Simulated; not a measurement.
# Os2Cr6, r2SCAN: a self-consistent calculation at fixed positions

Program: an electronic-structure code (development build), plane waves with its own PAW datasets. The cell is strained, with displaced atoms. It was generated, and needn't be a real material.

## Input

Lengths are in Å, energies in eV and positions fractional. Keys for the starting density, mixing and convergence are left out.

```yaml
crystal:
  lattice:
    - [4.747605, 0.00407, -0.013682]
    - [0.00407, 4.698599, 0.002354]
    - [-0.013682, 0.002354, 4.752486]
  atoms:
    - { symbol: Os, position: [0.012266, 0.997857, 0.99863] }
    - { symbol: Os, position: [0.498376, 0.505254, 0.478656] }
    - { symbol: Cr, position: [0.261653, 0.006988, 0.517968] }
    - { symbol: Cr, position: [0.510774, 0.728488, 0.991377] }
    - { symbol: Cr, position: [0.753476, 0.00147, 0.493073] }
    - { symbol: Cr, position: [0.503175, 0.250562, 0.00508] }
    - { symbol: Cr, position: [0.000936, 0.50739, 0.766079] }
    - { symbol: Cr, position: [0.981007, 0.492294, 0.257671] }
kpoints:
  mp_grid: { grid: [4, 4, 4], shift: [0.5, 0.5, 0.0] }
magnetization:
  spin_polarized: false
scf:
  occupations: { method: fermi_dirac }
  lower_state_search: "off"
hamiltonian:
  pseudopotentials: { kind: paw }
  xc: r2scan
basis:
  ecutwfc: 500
```

## Result

- Free energy: -43089.1272 eV per cell, -5386.1409 eV per atom (its zero depends on the PAW datasets)
- Energy extrapolated to zero smearing: -43088.9611 eV per cell
- Valence electrons: 116
- k-points at the start of the run: 32
- Spin: not polarised

Electrons near each atom are the smooth valence density's integral over a sphere (radii in Å: Os 1.40, Cr 1.40). The spheres may overlap, only waves up to 11 Å⁻¹ are summed, and the values aren't ionic charges.

| Atom | Electrons |
|---|---|
| Os 1 | 15.05 |
| Os 2 | 15.10 |
| Cr 3 | 13.74 |
| Cr 4 | 13.80 |
| Cr 5 | 13.71 |
| Cr 6 | 13.79 |
| Cr 7 | 13.73 |
| Cr 8 | 13.79 |

Long-wave Fourier components of the smooth valence density, as the integral over the cell of the density times exp(-iG·r), in electrons:

| h k l | d, Å | Re | Im |
|---|---|---|---|
| 0 0 1 | 4.752 | 0.80 | -0.55 |
| 1 0 0 | 4.747 | -0.69 | 1.29 |
| 0 1 0 | 4.699 | -1.61 | -0.17 |
| 1 0 -1 | 3.369 | -1.75 | -1.11 |
| 1 0 1 | 3.349 | 3.82 | 1.22 |
| 0 1 1 | 3.343 | -3.66 | 2.42 |
| 1 1 0 | 3.342 | 0.21 | -1.95 |
| 0 1 -1 | 3.340 | -0.21 | -1.80 |
| 1 -1 0 | 3.337 | 1.70 | -1.81 |
| 1 1 -1 | 2.738 | 0.98 | 0.92 |
| 1 -1 -1 | 2.737 | 0.96 | -0.40 |
| 1 1 1 | 2.730 | 1.33 | -1.50 |
| 1 -1 1 | 2.725 | 1.78 | -2.26 |
| 0 0 2 | 2.376 | 28.9 | 3.51 |

This state isn't known to be the ground state. Spin polarisation was switched off, and a magnetic state may lie much lower.
